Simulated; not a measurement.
# F8Pd2, PBE: a self-consistent calculation at fixed positions

Program: an electronic-structure code (development build), plane waves with its own PAW datasets. The cell matches entry 4343804 of the Crystallography Open Database, at 0.988 times its volume per atom.

## Input

Lengths are in Å, energies in eV and positions fractional. Keys for the starting density, mixing and convergence are left out.

```yaml
crystal:
  lattice:
    - [0.0, 4.601987, 2.902639]
    - [0.0, -4.601987, 2.902639]
    - [4.651294, 0.0, -2.902639]
  atoms:
    - { symbol: F, position: [0.289, 0.025, 0.314] }
    - { symbol: F, position: [0.711, 0.975, 0.686] }
    - { symbol: F, position: [0.725, 0.961, 0.186] }
    - { symbol: F, position: [0.775, 0.539, 0.814] }
    - { symbol: F, position: [0.788, 0.506, 0.316] }
    - { symbol: F, position: [0.19, 0.472, 0.684] }
    - { symbol: F, position: [0.222, 0.44, 0.184] }
    - { symbol: F, position: [0.256, 0.038, 0.816] }
    - { symbol: Pd, position: [0.995, 0.995, 0.0] }
    - { symbol: Pd, position: [0.745, 0.245, 0.5] }
kpoints:
  mp_grid: { grid: [4, 4, 4], shift: [0.0, 0.0, 0.0] }
magnetization:
  spin_polarized: false
scf:
  occupations: { method: gaussian, width: 0.0227 }
  lower_state_search: "off"
hamiltonian:
  pseudopotentials: { kind: paw }
  xc: pbe
basis:
  ecutwfc: 420
```

## Result

- Free energy: -20401.5763 eV per cell, -2040.1576 eV per atom (its zero depends on the PAW datasets)
- Energy extrapolated to zero smearing: -20401.5763 eV per cell
- Valence electrons: 92
- k-points at the start of the run: 18
- Spin: not polarised

Electrons near each atom are the smooth valence density's integral over a sphere (radii in Å: F 0.96, Pd 1.40). The spheres may overlap, only waves up to 11 Å⁻¹ are summed, and the values aren't ionic charges.

| Atom | Electrons |
|---|---|
| F 1 | 6.71 |
| F 2 | 6.71 |
| F 3 | 6.71 |
| F 4 | 6.71 |
| F 5 | 6.59 |
| F 6 | 6.59 |
| F 7 | 6.59 |
| F 8 | 6.59 |
| Pd 9 | 17.88 |
| Pd 10 | 17.88 |

Long-wave Fourier components of the smooth valence density, as its integral over the cell times exp(-iG·r), in electrons:

| h k l | d, Å | Re | Im |
|---|---|---|---|
| 0 1 0 | 4.342 | 14.4 | -15.2 |
| 0 1 -1 | 4.342 | 15.2 | 14.4 |
| 1 0 0 | 4.342 | 15.2 | 14.4 |
| 1 0 -1 | 4.342 | 14.4 | -15.2 |
| 1 -1 1 | 3.271 | 26.5 | 0.00 |
| 1 -1 -1 | 3.271 | 26.5 | 0.00 |
| 0 1 1 | 2.622 | 8.91 | 10.3 |
| 0 1 -2 | 2.622 | 10.3 | -8.91 |
| 1 0 1 | 2.622 | 10.3 | -8.91 |
| 1 0 -2 | 2.622 | 8.91 | 10.3 |
| 1 -2 0 | 2.604 | 10.7 | -9.64 |
| 1 -2 1 | 2.604 | 9.64 | 10.7 |
| 2 -1 0 | 2.604 | 9.64 | -10.7 |
| 2 -1 -1 | 2.604 | 10.7 | 9.64 |

This state isn't known to be the ground state.
